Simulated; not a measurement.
# Be2K8As4, a composed functional: a self-consistent calculation at fixed positions

Program: an electronic-structure code (development build), plane waves with its own PAW datasets. The cell is a slab in vacuum. It was generated, and needn't be a real material.

## Input

Lengths are in Å, energies in eV and positions fractional. Keys for the starting density, mixing and convergence are left out.

```yaml
crystal:
  lattice:
    - [5.757943, 0.0, 0.0]
    - [2.875782, -4.986911, 0.0]
    - [0.0, 0.0, 24.567704]
  atoms:
    - { symbol: Be, position: [0.978144, 0.927384, 0.063059] }
    - { symbol: Be, position: [0.609036, 0.635525, 0.413151] }
    - { symbol: K, position: [0.263439, 0.317253, 0.116752] }
    - { symbol: K, position: [0.973873, 0.930912, 0.463911] }
    - { symbol: K, position: [0.597923, 0.625397, 0.011699] }
    - { symbol: K, position: [0.24917, 0.267945, 0.378978] }
    - { symbol: As, position: [0.922292, 0.943481, 0.151621] }
    - { symbol: As, position: [0.560058, 0.681764, 0.510983] }
    - { symbol: As, position: [0.673619, 0.570356, 0.336219] }
    - { symbol: As, position: [0.240955, 0.326957, 0.691103] }
    - { symbol: K, position: [0.885886, 0.955624, 0.292859] }
    - { symbol: K, position: [0.61069, 0.614127, 0.645087] }
    - { symbol: K, position: [0.608349, 0.602692, 0.196588] }
    - { symbol: K, position: [0.285006, 0.254454, 0.56326] }
kpoints:
  mp_grid: { grid: [4, 4, 1], shift: [0.0, 0.0, 0.0] }
magnetization:
  spin_polarized: false
scf:
  occupations: { method: gaussian, width: 0.0175 }
  lower_state_search: "off"
hamiltonian:
  pseudopotentials: { kind: paw }
  xc: { exchange: { b88: 0.39, rpw86: 0.61 }, correlation: lyp }
basis:
  ecutwfc: 420
```

## Result

- Free energy: -32123.9487 eV per cell, -2294.5678 eV per atom (its zero depends on the PAW datasets)
- Energy extrapolated to zero smearing: -32123.9463 eV per cell
- Valence electrons: 136
- k-points at the start of the run: 10
- Spin: not polarised

Electrons near each atom are the smooth valence density's integral over a sphere (radii in Å: Be 1.31, K 1.40, As 1.40). The spheres may overlap, only waves up to 11 Å⁻¹ are summed, and the values aren't ionic charges.

| Atom | Electrons |
|---|---|
| Be 1 | 1.53 |
| Be 2 | 2.03 |
| K 3 | 7.84 |
| K 4 | 7.84 |
| K 5 | 7.79 |
| K 6 | 7.85 |
| As 7 | 14.04 |
| As 8 | 13.94 |
| As 9 | 14.22 |
| As 10 | 13.66 |
| K 11 | 7.84 |
| K 12 | 7.82 |
| K 13 | 7.83 |
| K 14 | 7.86 |

Long-wave Fourier components of the smooth valence density, as its integral over the cell times exp(-iG·r), in electrons:

| h k l | d, Å | Re | Im |
|---|---|---|---|
| 0 0 1 | 24.568 | -31.9 | -32.9 |
| 0 0 2 | 12.284 | 1.39 | -25.3 |
| 0 0 3 | 8.189 | 5.47 | -10.5 |
| 0 0 4 | 6.142 | -9.17 | 6.27 |
| 1 0 0 | 4.988 | -11.7 | 8.50 |
| 0 1 0 | 4.987 | -17.0 | 10.5 |
| 1 1 0 | 4.985 | -6.85 | -16.2 |
| 0 0 5 | 4.913 | -21.6 | 21.6 |
| 1 0 1 | 4.888 | 38.1 | -6.37 |
| 1 0 -1 | 4.888 | -13.2 | 13.0 |
| 0 1 1 | 4.887 | 25.7 | -11.1 |
| 0 1 -1 | 4.887 | -5.98 | 8.34 |
| 1 1 1 | 4.886 | 9.84 | -2.82 |
| 1 1 -1 | 4.886 | 11.1 | 33.6 |

This state isn't known to be the ground state.
